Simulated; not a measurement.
# Er2MgH6, PBE: a self-consistent calculation at fixed positions

Program: an electronic-structure code (development build), plane waves with its own PAW datasets. The cell is a known structure type with other elements put in, at an estimated volume. It was generated, and needn't be a real material.

## Input

Lengths are in Å, energies in eV and positions fractional. Keys for the starting density, mixing and convergence are left out.

```yaml
crystal:
  lattice:
    - [5.27429422, 0.0, 0.0]
    - [-2.63714711, 4.56767599, 0.0]
    - [0.0, 0.0, 3.92766614]
  atoms:
    - { symbol: Er, position: [0.3333, 0.6667, 0.2641] }
    - { symbol: Er, position: [0.6667, 0.3333, 0.7359] }
    - { symbol: Mg, position: [0.0, 0.0, 0.0] }
    - { symbol: H, position: [0.8221, 0.1779, 0.243] }
    - { symbol: H, position: [0.8221, 0.6442, 0.243] }
    - { symbol: H, position: [0.3558, 0.1779, 0.243] }
    - { symbol: H, position: [0.1779, 0.8221, 0.757] }
    - { symbol: H, position: [0.6442, 0.8221, 0.757] }
    - { symbol: H, position: [0.1779, 0.3558, 0.757] }
kpoints:
  mp_grid: { grid: [4, 4, 5], shift: [0.0, 0.0, 0.0] }
magnetization:
  spin_polarized: true
scf:
  occupations: { method: methfessel_paxton, width: 0.178 }
hamiltonian:
  pseudopotentials: { kind: paw }
  xc: pbe
basis:
  ecutwfc: 420
```

## Result

- Free energy: -26196.7460 eV per cell, -2910.7496 eV per atom (its zero depends on the PAW datasets)
- Energy extrapolated to zero smearing: -26196.7294 eV per cell
- Valence electrons: 60
- k-points at the start of the run: 42 (the crystal's symmetry wasn't imposed)
- Spin: collinear
- Total spin moment of the cell: about 4.3 μB

Electrons near each atom are the smooth valence density's integral over a sphere (radii in Å: Er 1.40, Mg 1.40, H 0.66). The spheres may overlap, only waves up to 11 Å⁻¹ are summed, and the values aren't ionic charges. The spin moments are the program's own, from other spheres that don't overlap.

| Atom | Electrons | Spin moment, μB |
|---|---|---|
| Er 1 | 19.96 | 2.23 |
| Er 2 | 19.96 | 2.23 |
| Mg 3 | 9.35 | 0.00 |
| H 4 | 0.67 | 0.00 |
| H 5 | 0.66 | 0.00 |
| H 6 | 0.66 | 0.00 |
| H 7 | 0.67 | 0.00 |
| H 8 | 0.66 | 0.00 |
| H 9 | 0.66 | 0.00 |

Long-wave Fourier components of the smooth valence density, as its integral over the cell times exp(-iG·r), in electrons:

| h k l | d, Å | Re | Im |
|---|---|---|---|
| 0 1 0 | 4.568 | -9.09 | 0.00 |
| 1 0 0 | 4.568 | -9.09 | 0.00 |
| 1 -1 0 | 4.568 | -9.11 | 0.00 |
| 0 0 1 | 3.928 | 5.20 | 0.00 |
| 0 1 1 | 2.978 | 31.8 | 0.00 |
| 0 1 -1 | 2.978 | -15.1 | 0.00 |
| 1 0 1 | 2.978 | -15.1 | 0.00 |
| 1 0 -1 | 2.978 | 31.8 | 0.00 |
| 1 -1 1 | 2.978 | 31.8 | 0.00 |
| 1 -1 -1 | 2.978 | -15.1 | 0.00 |
| 1 1 0 | 2.637 | 32.0 | 0.00 |
| 1 -2 0 | 2.637 | 32.0 | 0.00 |
| 2 -1 0 | 2.637 | 32.0 | 0.00 |
| 0 2 0 | 2.284 | -7.35 | 0.00 |

This state isn't known to be the ground state. An open f shell has many self-consistent states, and a run often ends in a higher one.
